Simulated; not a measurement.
# SnI3Zn, HSE06 with spin-orbit coupling: a self-consistent calculation at fixed positions

Program: an electronic-structure code (development build), plane waves with its own PAW datasets. The cell is a known structure type with other elements put in, at an estimated volume. It was generated, and needn't be a real material.

## Input

Lengths are in Å, energies in eV and positions fractional. Keys for the starting density, mixing and convergence are left out.

```yaml
crystal:
  lattice:
    - [6.393902, 0.0, 0.0]
    - [0.0, 6.393902, 0.0]
    - [0.0, 0.0, 6.393902]
  atoms:
    - { symbol: Sn, position: [0.5, 0.5, 0.5] }
    - { symbol: I, position: [0.0, 0.5, 0.5] }
    - { symbol: I, position: [0.5, 0.0, 0.5] }
    - { symbol: I, position: [0.5, 0.5, 0.0] }
    - { symbol: Zn, position: [0.0, 0.0, 0.0] }
kpoints:
  mp_grid: { grid: [2, 2, 2], shift: [0, 0, 0] }
magnetization:
  noncollinear: true
  spin_orbit: true
scf:
  occupations: { method: fermi_dirac, width: 0.0109 }
hamiltonian:
  pseudopotentials: { kind: paw_fr }
  xc: hse06
basis:
  ecutwfc: 420
```

## Result

The hybrid ran on the mesh above. Its free energy and density were then corrected to a 3×3×3 mesh, by adding the change that a PBE run showed between the two meshes.

- Free energy: -31890.6965 eV per cell, -6378.1393 eV per atom (its zero depends on the PAW datasets)
- Valence electrons: 77
- k-points at the start of the run: 4
- Spin: spinor wavefunctions, with every site's spin moment under 0.01 μB

Electrons near each atom are the smooth valence density's integral over a sphere (radii in Å: Sn 1.40, I 1.40, Zn 1.40). The spheres may overlap, only waves up to 11 Å⁻¹ are summed, and the values aren't ionic charges.

| Atom | Electrons |
|---|---|
| Sn 1 | 11.79 |
| I 2 | 15.04 |
| I 3 | 15.04 |
| I 4 | 15.04 |
| Zn 5 | 10.71 |

Long-wave Fourier components of the smooth valence density, as its integral over the cell times exp(-iG·r), in electrons:

| h k l | d, Å | Re | Im |
|---|---|---|---|
| 0 0 1 | 6.394 | -15.9 | 0.00 |
| 0 1 0 | 6.394 | -15.9 | 0.00 |
| 1 0 0 | 6.394 | -15.9 | 0.00 |
| 0 1 1 | 4.521 | 7.04 | 0.00 |
| 0 1 -1 | 4.521 | 7.04 | 0.00 |
| 1 0 1 | 4.521 | 7.04 | 0.00 |
| 1 0 -1 | 4.521 | 7.04 | 0.00 |
| 1 1 0 | 4.521 | 7.04 | 0.00 |
| 1 -1 0 | 4.521 | 7.04 | 0.00 |
| 1 1 1 | 3.692 | 35.4 | 0.00 |
| 1 1 -1 | 3.692 | 35.4 | 0.00 |
| 1 -1 1 | 3.692 | 35.4 | 0.00 |
| 1 -1 -1 | 3.692 | 35.4 | 0.00 |
| 0 0 2 | 3.197 | 49.1 | 0.00 |

This state isn't known to be the ground state.
